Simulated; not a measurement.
# P2Rb2Mn2, PBE: a self-consistent calculation at fixed positions

Program: an electronic-structure code (development build), plane waves with its own PAW datasets. The cell is a known structure type with other elements put in, then strained and with its atoms displaced. It was generated, and needn't be a real material.

## Input

Lengths are in Å, energies in eV and positions fractional. Keys for the starting density, mixing and convergence are left out.

```yaml
crystal:
  lattice:
    - [4.379145, 0.028506, 0.047364]
    - [0.028506, 4.208636, 0.034866]
    - [0.096686, 0.071173, 8.436347]
  atoms:
    - { symbol: P, position: [0.994292, 0.49994, 0.14473] }
    - { symbol: P, position: [0.512519, 0.988402, 0.850662] }
    - { symbol: Rb, position: [0.99413, 0.49086, 0.659414] }
    - { symbol: Rb, position: [0.488029, 0.999801, 0.345854] }
    - { symbol: Mn, position: [0.009969, 0.997414, 0.999151] }
    - { symbol: Mn, position: [0.506547, 0.495635, 0.003865] }
kpoints:
  mp_grid: { grid: [4, 4, 2], shift: [0.0, 0.5, 0.0] }
magnetization:
  spin_polarized: false
scf:
  occupations: { method: fermi_dirac }
  lower_state_search: "off"
hamiltonian:
  pseudopotentials: { kind: paw }
  xc: pbe
basis:
  ecutwfc: 420
```

## Result

- Free energy: -15844.0018 eV per cell, -2640.6670 eV per atom (its zero depends on the PAW datasets)
- Energy extrapolated to zero smearing: -15843.8398 eV per cell
- Valence electrons: 58
- k-points at the start of the run: 16
- Spin: not polarised

Electrons near each atom are the smooth valence density's integral over a sphere (radii in Å: P 1.39, Rb 1.40, Mn 1.40). The spheres may overlap, only waves up to 11 Å⁻¹ are summed, and the values aren't ionic charges.

| Atom | Electrons |
|---|---|
| P 1 | 4.54 |
| P 2 | 4.50 |
| Rb 3 | 7.48 |
| Rb 4 | 7.48 |
| Mn 5 | 14.37 |
| Mn 6 | 14.37 |

Long-wave Fourier components of the smooth valence density, as the integral over the cell of the density times exp(-iG·r), in electrons:

| h k l | d, Å | Re | Im |
|---|---|---|---|
| 0 0 1 | 8.434 | 25.2 | -0.04 |
| 1 0 0 | 4.378 | 0.00 | -0.12 |
| 0 0 2 | 4.217 | 18.0 | -0.37 |
| 0 1 0 | 4.208 | 0.01 | -0.24 |
| 1 0 1 | 3.921 | -0.39 | 4.98 |
| 1 0 -1 | 3.851 | 0.79 | -4.83 |
| 0 1 1 | 3.790 | -0.12 | -4.03 |
| 0 1 -1 | 3.741 | -0.31 | 4.30 |
| 1 0 2 | 3.071 | 0.24 | -11.0 |
| 1 1 0 | 3.054 | 8.71 | -1.42 |
| 1 -1 0 | 3.014 | 8.75 | -1.55 |
| 1 0 -2 | 3.004 | -0.55 | 10.2 |
| 0 1 2 | 3.003 | -0.19 | 11.6 |
| 0 1 -2 | 2.954 | 0.52 | -11.4 |

This state isn't known to be the ground state. Spin polarisation was switched off, and a magnetic state may lie much lower.
